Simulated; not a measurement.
# SrGeO3, r2SCAN with spin-orbit coupling: a self-consistent calculation at fixed positions

Program: an electronic-structure code (development build), plane waves with its own PAW datasets. The cell is strained, with displaced atoms. It was generated, and needn't be a real material.

## Input

Lengths are in Å, energies in eV and positions fractional. Keys for the starting density, mixing and convergence are left out.

```yaml
crystal:
  lattice:
    - [3.818913, 0.029945, -0.019782]
    - [0.029945, 3.862224, -0.022358]
    - [-0.019782, -0.022358, 3.741242]
  atoms:
    - { symbol: Sr, position: [0.983377, 0.995168, 0.981233] }
    - { symbol: Ge, position: [0.509654, 0.488165, 0.513931] }
    - { symbol: O, position: [0.015139, 0.505285, 0.486013] }
    - { symbol: O, position: [0.505596, 0.983989, 0.536428] }
    - { symbol: O, position: [0.493751, 0.51422, 0.005813] }
kpoints:
  mp_grid: { grid: [5, 5, 5], shift: [0.5, 0.0, 0.0] }
magnetization:
  noncollinear: true
  spin_orbit: true
scf:
  occupations: { method: fermi_dirac }
hamiltonian:
  pseudopotentials: { kind: paw_fr }
  xc: r2scan
basis:
  ecutwfc: 500
```

## Result

- Free energy: -9560.7477 eV per cell, -1912.1495 eV per atom (its zero depends on the PAW datasets)
- Energy extrapolated to zero smearing: -9560.7477 eV per cell
- Valence electrons: 42
- k-points at the start of the run: 63
- Spin: spinor wavefunctions, with every site's spin moment under 0.01 μB

Electrons near each atom are the smooth valence density's integral over a sphere (radii in Å: Sr 1.40, Ge 1.40, O 0.95). The spheres may overlap, only waves up to 11 Å⁻¹ are summed, and the values aren't ionic charges.

| Atom | Electrons |
|---|---|
| Sr 1 | 8.12 |
| Ge 2 | 14.32 |
| O 3 | 5.81 |
| O 4 | 5.81 |
| O 5 | 5.84 |

Long-wave Fourier components of the smooth valence density, as the integral over the cell of the density times exp(-iG·r), in electrons:

| h k l | d, Å | Re | Im |
|---|---|---|---|
| 0 1 0 | 3.862 | -9.72 | 0.54 |
| 1 0 0 | 3.818 | -9.77 | 0.76 |
| 0 0 1 | 3.741 | -9.56 | 2.14 |
| 1 1 0 | 2.736 | 8.80 | 0.74 |
| 0 1 -1 | 2.703 | 8.78 | -0.57 |
| 1 -1 0 | 2.694 | 8.61 | 0.47 |
| 1 0 -1 | 2.686 | 8.67 | 1.45 |
| 0 1 1 | 2.671 | 8.65 | 1.78 |
| 1 0 1 | 2.659 | 8.25 | -1.52 |
| 1 1 -1 | 2.225 | 5.40 | -0.54 |
| 1 1 1 | 2.192 | 5.25 | 0.28 |
| 1 -1 1 | 2.187 | 5.25 | 1.46 |
| 1 -1 -1 | 2.186 | 5.25 | 0.63 |
| 0 2 0 | 1.931 | 17.8 | 1.07 |

This state isn't known to be the ground state.
